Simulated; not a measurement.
# BiCl, r2SCAN: a self-consistent calculation at fixed positions

Program: an electronic-structure code (development build), plane waves with its own PAW datasets. The cell is a known structure type with other elements put in, at an estimated volume. It was generated, and needn't be a real material.

## Input

Lengths are in Å, energies in eV and positions fractional. Keys for the starting density, mixing and convergence are left out.

```yaml
crystal:
  lattice:
    - [0.0, 3.115398, 3.115398]
    - [3.115398, 0.0, 3.115398]
    - [3.115398, 3.115398, 0.0]
  atoms:
    - { symbol: Bi, position: [0.0, 0.0, 0.0] }
    - { symbol: Cl, position: [0.5, 0.5, 0.5] }
kpoints:
  mp_grid: { grid: [5, 5, 5], shift: [0.0, 0.0, 0.0] }
magnetization:
  spin_polarized: false
scf:
  occupations: { method: fermi_dirac }
  lower_state_search: "off"
hamiltonian:
  pseudopotentials: { kind: paw }
  xc: r2scan
basis:
  ecutwfc: 500
```

## Result

- Free energy: -13494.3028 eV per cell, -6747.1514 eV per atom (its zero depends on the PAW datasets)
- Energy extrapolated to zero smearing: -13494.2701 eV per cell
- Valence electrons: 22
- k-points at the start of the run: 10
- Spin: not polarised

Electrons near each atom are the smooth valence density's integral over a sphere (radii in Å: Bi 1.40, Cl 1.28). The spheres may overlap, only waves up to 11 Å⁻¹ are summed, and the values aren't ionic charges.

| Atom | Electrons |
|---|---|
| Bi 1 | 12.60 |
| Cl 2 | 6.12 |

Long-wave Fourier components of the smooth valence density, as its integral over the cell times exp(-iG·r), in electrons:

| h k l | d, Å | Re | Im |
|---|---|---|---|
| 0 1 0 | 3.597 | 4.97 | 0.00 |
| 1 0 0 | 3.597 | 4.97 | 0.00 |
| 1 1 1 | 3.597 | 4.97 | 0.00 |
| 0 0 1 | 3.597 | 4.97 | 0.00 |
| 0 1 1 | 3.115 | 11.8 | 0.00 |
| 1 0 1 | 3.115 | 11.8 | 0.00 |
| 1 1 0 | 3.115 | 11.8 | 0.00 |
| 0 1 -1 | 2.203 | 7.07 | 0.00 |
| 1 0 -1 | 2.203 | 7.07 | 0.00 |
| 1 2 1 | 2.203 | 7.07 | 0.00 |
| 1 -1 0 | 2.203 | 7.07 | 0.00 |
| 2 1 1 | 2.203 | 7.07 | 0.00 |
| 1 1 2 | 2.203 | 7.07 | 0.00 |
| 1 2 0 | 1.879 | 2.86 | 0.00 |

This state isn't known to be the ground state.
